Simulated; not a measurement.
# IrLa2In8, PBE: a self-consistent calculation at fixed positions

Program: an electronic-structure code (development build), plane waves with its own PAW datasets. The cell is a slab in vacuum. It was generated, and needn't be a real material.

## Input

Lengths are in Å, energies in eV and positions fractional. Keys for the starting density, mixing and convergence are left out.

```yaml
crystal:
  lattice:
    - [4.832221, 0.0, 0.0]
    - [-0.047792, 4.826752, 0.0]
    - [0.0, 0.0, 19.200678]
  atoms:
    - { symbol: Ir, position: [0.929973, 0.861673, 0.493266] }
    - { symbol: La, position: [0.972405, 0.985648, 0.059532] }
    - { symbol: La, position: [0.961233, 0.90473, 0.301711] }
    - { symbol: In, position: [0.478944, 0.947539, 0.181246] }
    - { symbol: In, position: [0.97771, 0.449424, 0.179734] }
    - { symbol: In, position: [0.917739, 0.341565, 0.562766] }
    - { symbol: In, position: [0.431527, 0.826375, 0.566811] }
    - { symbol: In, position: [0.924525, 0.388074, 0.419403] }
    - { symbol: In, position: [0.451676, 0.901325, 0.414111] }
    - { symbol: In, position: [0.49456, 0.481827, 0.058284] }
    - { symbol: In, position: [0.465218, 0.407759, 0.301099] }
kpoints:
  mp_grid: { grid: [4, 4, 1], shift: [0.0, 0.0, 0.0] }
magnetization:
  spin_polarized: false
scf:
  occupations: { method: fermi_dirac }
  lower_state_search: "off"
hamiltonian:
  pseudopotentials: { kind: paw }
  xc: pbe
basis:
  ecutwfc: 420
```

## Result

- Free energy: -69220.3263 eV per cell, -6292.7569 eV per atom (its zero depends on the PAW datasets)
- Energy extrapolated to zero smearing: -69220.2228 eV per cell
- Valence electrons: 143
- k-points at the start of the run: 10
- Spin: not polarised

Electrons near each atom are the smooth valence density's integral over a sphere (radii in Å: Ir 1.40, La 1.40, In 1.40). The spheres may overlap, only waves up to 11 Å⁻¹ are summed, and the values aren't ionic charges.

| Atom | Electrons |
|---|---|
| Ir 1 | 15.95 |
| La 2 | 8.19 |
| La 3 | 8.28 |
| In 4 | 11.45 |
| In 5 | 11.45 |
| In 6 | 11.45 |
| In 7 | 11.39 |
| In 8 | 11.56 |
| In 9 | 11.51 |
| In 10 | 11.43 |
| In 11 | 11.45 |

Long-wave Fourier components of the smooth valence density, as its integral over the cell times exp(-iG·r), in electrons:

| h k l | d, Å | Re | Im |
|---|---|---|---|
| 0 0 1 | 19.201 | -37.2 | -57.3 |
| 0 0 2 | 9.600 | 27.9 | -15.6 |
| 0 0 3 | 6.400 | -19.4 | -4.09 |
| 1 0 0 | 4.832 | 4.92 | 8.72 |
| 0 1 0 | 4.827 | 2.58 | 8.36 |
| 0 0 4 | 4.800 | 4.87 | -14.2 |
| 1 0 1 | 4.686 | -13.3 | -3.21 |
| 1 0 -1 | 4.686 | -14.5 | -10.8 |
| 0 1 1 | 4.681 | -12.4 | -7.57 |
| 0 1 -1 | 4.681 | -8.97 | -12.6 |
| 1 0 2 | 4.316 | 11.7 | 9.04 |
| 1 0 -2 | 4.316 | 12.4 | 7.33 |
| 0 1 2 | 4.312 | 7.85 | 12.5 |
| 0 1 -2 | 4.312 | 6.16 | 7.81 |

This state isn't known to be the ground state.
